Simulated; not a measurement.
# Sb3AgTb2, PBE: a self-consistent calculation at fixed positions

Program: an electronic-structure code (development build), plane waves with its own PAW datasets. The cell is a known structure type with other elements put in, at an estimated volume. It was generated, and needn't be a real material.

## Input

Lengths are in Å, energies in eV and positions fractional. Keys for the starting density, mixing and convergence are left out.

```yaml
crystal:
  lattice:
    - [4.07884, 0.0, 0.0]
    - [0.0, 4.07884, 0.0]
    - [0.0, 0.0, 8.939312]
  atoms:
    - { symbol: Sb, position: [0.5, 0.5, 0.0] }
    - { symbol: Ag, position: [0.0, 0.0, 0.0] }
    - { symbol: Tb, position: [0.0, 0.5, 0.734] }
    - { symbol: Tb, position: [0.5, 0.0, 0.266] }
    - { symbol: Sb, position: [0.0, 0.5, 0.382] }
    - { symbol: Sb, position: [0.5, 0.0, 0.618] }
kpoints:
  mp_grid: { grid: [5, 5, 2], shift: [0.0, 0.0, 0.0] }
magnetization:
  spin_polarized: false
scf:
  occupations: { method: cold, width: 0.2127 }
  lower_state_search: "off"
hamiltonian:
  pseudopotentials: { kind: paw }
  xc: pbe
basis:
  ecutwfc: 420
```

## Result

- Free energy: -46923.4958 eV per cell, -7820.5826 eV per atom (its zero depends on the PAW datasets)
- Energy extrapolated to zero smearing: -46923.3414 eV per cell
- Valence electrons: 102
- k-points at the start of the run: 12
- Spin: not polarised

Electrons near each atom are the smooth valence density's integral over a sphere (radii in Å: Sb 1.40, Ag 1.40, Tb 1.40). The spheres may overlap, only waves up to 11 Å⁻¹ are summed, and the values aren't ionic charges.

| Atom | Electrons |
|---|---|
| Sb 1 | 13.21 |
| Ag 2 | 18.14 |
| Tb 3 | 16.95 |
| Tb 4 | 16.95 |
| Sb 5 | 13.18 |
| Sb 6 | 13.18 |

Long-wave Fourier components of the smooth valence density, as its integral over the cell times exp(-iG·r), in electrons:

| h k l | d, Å | Re | Im |
|---|---|---|---|
| 0 0 1 | 8.939 | 7.81 | 0.00 |
| 0 0 2 | 4.470 | 0.18 | 0.00 |
| 0 1 0 | 4.079 | 4.00 | 0.00 |
| 1 0 0 | 4.079 | 4.00 | 0.00 |
| 0 1 1 | 3.711 | 3.95 | -12.6 |
| 0 1 -1 | 3.711 | 3.95 | 12.6 |
| 1 0 1 | 3.711 | 3.95 | 12.6 |
| 1 0 -1 | 3.711 | 3.95 | -12.6 |
| 0 1 2 | 3.013 | 3.78 | -13.1 |
| 0 1 -2 | 3.013 | 3.78 | 13.1 |
| 1 0 2 | 3.013 | 3.78 | 13.1 |
| 1 0 -2 | 3.013 | 3.78 | -13.1 |
| 0 0 3 | 2.980 | 39.1 | 0.00 |
| 1 1 0 | 2.884 | -18.8 | 0.00 |

This state isn't known to be the ground state.
